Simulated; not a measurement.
# Ti2As2Te2, PBE: a self-consistent calculation at fixed positions

Program: an electronic-structure code (development build), plane waves with its own PAW datasets. The cell is strained, with displaced atoms. It was generated, and needn't be a real material.

## Input

Lengths are in Å, energies in eV and positions fractional. Keys for the starting density, mixing and convergence are left out.

```yaml
crystal:
  lattice:
    - [0.086292, 5.053617, -0.01795]
    - [3.714759, 0.058738, -0.080814]
    - [2.045213, 2.578053, -6.331923]
  atoms:
    - { symbol: Ti, position: [0.141861, 0.605407, 0.749816] }
    - { symbol: Ti, position: [0.880842, 0.387019, 0.230383] }
    - { symbol: As, position: [0.270191, 0.97818, 0.007949] }
    - { symbol: As, position: [0.755428, 0.965455, 0.018647] }
    - { symbol: Te, position: [0.268495, 0.269127, 0.439925] }
    - { symbol: Te, position: [0.735934, 0.741946, 0.573496] }
kpoints:
  mp_grid: { grid: [4, 5, 3], shift: [0.0, 0.5, 0.5] }
magnetization:
  spin_polarized: false
scf:
  occupations: { method: fermi_dirac }
  lower_state_search: "off"
hamiltonian:
  pseudopotentials: { kind: paw }
  xc: pbe
basis:
  ecutwfc: 420
```

## Result

- Free energy: -28674.7118 eV per cell, -4779.1186 eV per atom (its zero depends on the PAW datasets)
- Energy extrapolated to zero smearing: -28674.6851 eV per cell
- Valence electrons: 86
- k-points at the start of the run: 31
- Spin: not polarised

Electrons near each atom are the smooth valence density's integral over a sphere (radii in Å: Ti 1.40, As 1.40, Te 1.40). The spheres may overlap, only waves up to 11 Å⁻¹ are summed, and the values aren't ionic charges.

| Atom | Electrons |
|---|---|
| Ti 1 | 11.02 |
| Ti 2 | 11.08 |
| As 3 | 14.20 |
| As 4 | 14.28 |
| Te 5 | 14.28 |
| Te 6 | 14.25 |

Long-wave Fourier components of the smooth valence density, as its integral over the cell times exp(-iG·r), in electrons:

| h k l | d, Å | Re | Im |
|---|---|---|---|
| 0 0 1 | 6.278 | 2.82 | -1.11 |
| 1 0 1 | 4.696 | 6.62 | 0.35 |
| 1 0 0 | 4.677 | 9.24 | -0.80 |
| 0 1 1 | 3.602 | 3.91 | 1.66 |
| 0 1 0 | 3.516 | 7.20 | 3.65 |
| 1 0 2 | 3.232 | 4.71 | -1.94 |
| 1 0 -1 | 3.213 | -2.25 | 1.73 |
| 0 0 2 | 3.139 | 18.4 | -6.42 |
| 1 1 1 | 3.038 | 2.59 | -1.89 |
| 1 -1 0 | 2.945 | 4.22 | 1.75 |
| 0 1 2 | 2.840 | 41.1 | 0.21 |
| 1 1 2 | 2.779 | -14.9 | 1.84 |
| 0 1 -1 | 2.717 | 34.0 | 4.54 |
| 1 -1 -1 | 2.700 | -15.1 | -1.01 |

This state isn't known to be the ground state.
